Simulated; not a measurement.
# IrLiIn2Pd2Tl4, a composed functional: a self-consistent calculation at fixed positions

Program: an electronic-structure code (development build), plane waves with its own PAW datasets. The cell is a stack of two films. It was generated, and needn't be a real material.

## Input

Lengths are in Å, energies in eV and positions fractional. Keys for the starting density, mixing and convergence are left out.

```yaml
crystal:
  lattice:
    - [5.061896, -0.068778, -0.002221]
    - [-2.489658, 4.433276, 0.003912]
    - [-0.004002, 0.005846, 9.19252]
  atoms:
    - { symbol: Ir, position: [0.173656, 0.487423, 0.217021] }
    - { symbol: Li, position: [0.742546, 0.858075, 0.023553] }
    - { symbol: In, position: [0.744574, 0.863592, 0.30264] }
    - { symbol: In, position: [0.443867, 0.183129, 0.120679] }
    - { symbol: Pd, position: [0.837785, 0.089945, 0.568089] }
    - { symbol: Pd, position: [0.239123, 0.56868, 0.557236] }
    - { symbol: Tl, position: [0.278197, 0.088458, 0.44884] }
    - { symbol: Tl, position: [0.481387, 0.968492, 0.872823] }
    - { symbol: Tl, position: [0.837581, 0.587118, 0.658122] }
    - { symbol: Tl, position: [0.178538, 0.267109, 0.91914] }
kpoints:
  mp_grid: { grid: [4, 4, 2], shift: [0.5, 0.0, 0.0] }
magnetization:
  spin_polarized: false
scf:
  occupations: { method: fermi_dirac }
  lower_state_search: "off"
hamiltonian:
  pseudopotentials: { kind: paw }
  xc: { exchange: b88, correlation: lyp }
basis:
  ecutwfc: 420
```

## Result

- Free energy: -83248.6909 eV per cell, -8324.8691 eV per atom (its zero depends on the PAW datasets)
- Energy extrapolated to zero smearing: -83248.6261 eV per cell
- Valence electrons: 134
- k-points at the start of the run: 16
- Spin: not polarised

Electrons near each atom are the smooth valence density's integral over a sphere (radii in Å: Ir 1.40, Li 1.40, In 1.40, Pd 1.40, Tl 1.40). The spheres may overlap, only waves up to 11 Å⁻¹ are summed, and the values aren't ionic charges.

| Atom | Electrons |
|---|---|
| Ir 1 | 15.81 |
| Li 2 | 3.39 |
| In 3 | 11.63 |
| In 4 | 11.78 |
| Pd 5 | 17.74 |
| Pd 6 | 17.78 |
| Tl 7 | 11.55 |
| Tl 8 | 11.56 |
| Tl 9 | 11.63 |
| Tl 10 | 11.61 |

Long-wave Fourier components of the smooth valence density, as its integral over the cell times exp(-iG·r), in electrons:

| h k l | d, Å | Re | Im |
|---|---|---|---|
| 0 0 1 | 9.193 | -19.8 | -2.03 |
| 0 0 2 | 4.596 | 12.0 | -16.1 |
| 0 1 0 | 4.399 | 5.95 | -10.1 |
| 1 -1 0 | 4.396 | -2.08 | 25.6 |
| 1 0 0 | 4.380 | 3.06 | -16.0 |
| 0 1 1 | 3.970 | 1.74 | -9.06 |
| 1 -1 -1 | 3.968 | -1.29 | -4.28 |
| 0 1 -1 | 3.966 | 4.09 | -11.3 |
| 1 -1 1 | 3.964 | 4.63 | -19.4 |
| 1 0 -1 | 3.954 | -8.06 | -10.8 |
| 1 0 1 | 3.954 | -24.9 | -2.81 |
| 0 1 2 | 3.180 | 10.5 | 7.44 |
| 1 -1 -2 | 3.179 | -1.36 | -5.73 |
| 0 1 -2 | 3.176 | 14.1 | -31.3 |

This state isn't known to be the ground state.
